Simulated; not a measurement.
# Bi2Cd2I2Se4, PBE: a self-consistent calculation at fixed positions

Program: an electronic-structure code (development build), plane waves with its own PAW datasets. The cell is disordered. It was generated, and needn't be a real material.

## Input

Lengths are in Å, energies in eV and positions fractional. Keys for the starting density, mixing and convergence are left out.

```yaml
crystal:
  lattice:
    - [7.347601, -0.538297, 0.714145]
    - [0.651332, 7.293722, 0.320587]
    - [-0.370825, -0.578793, 5.846299]
  atoms:
    - { symbol: Bi, position: [0.461818, 0.414616, 0.373902] }
    - { symbol: Bi, position: [0.951336, 0.207171, 0.820753] }
    - { symbol: Cd, position: [0.061727, 0.637899, 0.500167] }
    - { symbol: Cd, position: [0.638582, 0.772429, 0.661839] }
    - { symbol: I, position: [0.708039, 0.994021, 0.202289] }
    - { symbol: I, position: [0.134276, 0.113688, 0.309273] }
    - { symbol: Se, position: [0.876091, 0.611282, 0.031774] }
    - { symbol: Se, position: [0.251056, 0.893733, 0.861426] }
    - { symbol: Se, position: [0.523959, 0.183627, 0.806861] }
    - { symbol: Se, position: [0.262048, 0.492886, 0.920095] }
kpoints:
  mp_grid: { grid: [3, 3, 3], shift: [0.0, 0.0, 0.0] }
magnetization:
  spin_polarized: false
scf:
  occupations: { method: gaussian, width: 0.0485 }
  lower_state_search: "off"
hamiltonian:
  pseudopotentials: { kind: paw }
  xc: pbe
basis:
  ecutwfc: 420
```

## Result

- Free energy: -78202.2742 eV per cell, -7820.2274 eV per atom (its zero depends on the PAW datasets)
- Energy extrapolated to zero smearing: -78202.2689 eV per cell
- Valence electrons: 168
- k-points at the start of the run: 14
- Spin: not polarised

Electrons near each atom are the smooth valence density's integral over a sphere (radii in Å: Bi 1.40, Cd 1.40, I 1.40, Se 1.40). The spheres may overlap, only waves up to 11 Å⁻¹ are summed, and the values aren't ionic charges.

| Atom | Electrons |
|---|---|
| Bi 1 | 12.56 |
| Bi 2 | 12.58 |
| Cd 3 | 18.50 |
| Cd 4 | 18.53 |
| I 5 | 15.04 |
| I 6 | 15.02 |
| Se 7 | 14.71 |
| Se 8 | 14.71 |
| Se 9 | 14.71 |
| Se 10 | 14.69 |

Long-wave Fourier components of the smooth valence density, as its integral over the cell times exp(-iG·r), in electrons:

| h k l | d, Å | Re | Im |
|---|---|---|---|
| 1 0 0 | 7.394 | 5.79 | -5.69 |
| 0 1 0 | 7.315 | 1.27 | 8.02 |
| 0 0 1 | 5.871 | 9.29 | 18.2 |
| 1 1 0 | 5.260 | -17.8 | 20.1 |
| 1 -1 0 | 5.142 | 1.85 | 2.29 |
| 0 1 -1 | 4.721 | 13.7 | -7.48 |
| 1 0 1 | 4.694 | 5.96 | -11.8 |
| 1 0 -1 | 4.507 | -2.28 | 11.7 |
| 0 1 1 | 4.448 | -4.47 | -11.5 |
| 1 -1 1 | 4.014 | -13.0 | -18.4 |
| 1 1 -1 | 3.945 | -9.38 | -0.61 |
| 1 1 1 | 3.890 | 9.08 | -5.63 |
| 1 -1 -1 | 3.737 | -8.79 | 17.6 |
| 2 0 0 | 3.697 | 0.33 | -22.8 |

This state isn't known to be the ground state.
